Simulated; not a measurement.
# Tm2S2O2, r2SCAN: a self-consistent calculation at fixed positions

Program: an electronic-structure code (development build), plane waves with its own PAW datasets. The cell is a known structure type with other elements put in, then strained and with its atoms displaced. It was generated, and needn't be a real material.

## Input

Lengths are in Å, energies in eV and positions fractional. Keys for the starting density, mixing and convergence are left out.

```yaml
crystal:
  lattice:
    - [3.871008, -0.018562, 0.022937]
    - [-0.018562, 3.851357, -0.01656]
    - [0.040042, -0.028908, 6.752199]
  atoms:
    - { symbol: Tm, position: [0.278476, 0.190351, 0.202715] }
    - { symbol: Tm, position: [0.787029, 0.719697, 0.805844] }
    - { symbol: S, position: [0.241092, 0.201604, 0.680472] }
    - { symbol: S, position: [0.66711, 0.776982, 0.362693] }
    - { symbol: O, position: [0.680608, 0.21746, 0.015276] }
    - { symbol: O, position: [0.246351, 0.762122, 0.039461] }
kpoints:
  mp_grid: { grid: [5, 5, 3], shift: [0.0, 0.5, 0.0] }
magnetization:
  spin_polarized: false
scf:
  occupations: { method: gaussian, width: 0.0311 }
  lower_state_search: standard
hamiltonian:
  pseudopotentials: { kind: paw }
  xc: r2scan
basis:
  ecutwfc: 500
```

## Result

- Free energy: -28798.3099 eV per cell, -4799.7183 eV per atom (its zero depends on the PAW datasets)
- Energy extrapolated to zero smearing: -28798.3042 eV per cell
- Valence electrons: 70
- k-points at the start of the run: 38
- Spin: not polarised

Electrons near each atom are the smooth valence density's integral over a sphere (radii in Å: Tm 1.40, S 1.32, O 0.95). The spheres may overlap, only waves up to 11 Å⁻¹ are summed, and the values aren't ionic charges.

| Atom | Electrons |
|---|---|
| Tm 1 | 21.29 |
| Tm 2 | 20.76 |
| S 3 | 5.23 |
| S 4 | 5.23 |
| O 5 | 5.66 |
| O 6 | 5.67 |

Long-wave Fourier components of the smooth valence density, as its integral over the cell times exp(-iG·r), in electrons:

| h k l | d, Å | Re | Im |
|---|---|---|---|
| 0 0 1 | 6.752 | 19.0 | -1.57 |
| 1 0 0 | 3.871 | -2.74 | -1.18 |
| 0 1 0 | 3.851 | 6.31 | 1.10 |
| 0 0 2 | 3.376 | -20.1 | -1.12 |
| 1 0 1 | 3.375 | -27.3 | 8.03 |
| 0 1 -1 | 3.357 | 25.7 | 8.85 |
| 1 0 -1 | 3.341 | 26.2 | -7.96 |
| 0 1 1 | 3.333 | -23.1 | -8.19 |
| 1 -1 0 | 2.743 | 21.6 | -14.4 |
| 1 1 0 | 2.717 | -25.6 | -1.44 |
| 1 0 2 | 2.559 | -22.9 | 4.80 |
| 1 -1 1 | 2.554 | -1.94 | -3.52 |
| 0 1 -2 | 2.549 | 16.7 | 5.84 |
| 1 0 -2 | 2.529 | 18.9 | -0.73 |

This state isn't known to be the ground state.
